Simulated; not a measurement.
# Sb2Te2Se, r2SCAN: a self-consistent calculation at fixed positions

Program: an electronic-structure code (development build), plane waves with its own PAW datasets. The cell is strained, with displaced atoms. It was generated, and needn't be a real material.

## Input

Lengths are in Å, energies in eV and positions fractional. Keys for the starting density, mixing and convergence are left out.

```yaml
crystal:
  lattice:
    - [2.053965, 3.5479, -0.010039]
    - [-2.109139, 3.579755, 0.005892]
    - [-0.019568, -2.38159, 10.188779]
  atoms:
    - { symbol: Sb, position: [0.434474, 0.339264, 0.218412] }
    - { symbol: Sb, position: [0.566914, 0.661038, 0.843582] }
    - { symbol: Te, position: [0.815049, 0.74966, 0.368243] }
    - { symbol: Te, position: [0.188337, 0.195979, 0.636004] }
    - { symbol: Se, position: [0.003266, 0.056004, 0.013715] }
kpoints:
  mp_grid: { grid: [5, 5, 2], shift: [0.5, 0.5, 0.5] }
magnetization:
  spin_polarized: false
scf:
  occupations: { method: fermi_dirac }
  lower_state_search: "off"
hamiltonian:
  pseudopotentials: { kind: paw }
  xc: r2scan
basis:
  ecutwfc: 500
```

## Result

- Free energy: -32466.1941 eV per cell, -6493.2388 eV per atom (its zero depends on the PAW datasets)
- Energy extrapolated to zero smearing: -32466.1878 eV per cell
- Valence electrons: 78
- k-points at the start of the run: 25
- Spin: not polarised

Electrons near each atom are the smooth valence density's integral over a sphere (radii in Å: Sb 1.40, Te 1.40, Se 1.40). The spheres may overlap, only waves up to 11 Å⁻¹ are summed, and the values aren't ionic charges.

| Atom | Electrons |
|---|---|
| Sb 1 | 13.01 |
| Sb 2 | 12.82 |
| Te 3 | 14.13 |
| Te 4 | 14.00 |
| Se 5 | 14.96 |

Long-wave Fourier components of the smooth valence density, as the integral over the cell of the density times exp(-iG·r), in electrons:

| h k l | d, Å | Re | Im |
|---|---|---|---|
| 0 0 1 | 10.187 | 5.78 | -3.07 |
| 0 0 2 | 5.094 | -4.99 | 3.97 |
| 0 1 0 | 3.596 | 4.17 | -3.55 |
| 1 0 0 | 3.544 | 2.03 | -0.24 |
| 1 1 -1 | 3.540 | -1.90 | -5.95 |
| 0 1 -1 | 3.517 | 5.03 | -4.25 |
| 1 0 -1 | 3.482 | -7.60 | 0.77 |
| 1 1 0 | 3.470 | -3.65 | -7.11 |
| 0 0 3 | 3.396 | 13.4 | 6.18 |
| 0 1 1 | 3.278 | 4.59 | 0.71 |
| 1 1 -2 | 3.231 | 9.60 | -5.53 |
| 1 0 1 | 3.226 | 6.65 | 1.25 |
| 0 1 -2 | 3.106 | 45.5 | 8.32 |
| 1 0 -2 | 3.093 | 43.4 | 8.21 |

This state isn't known to be the ground state.
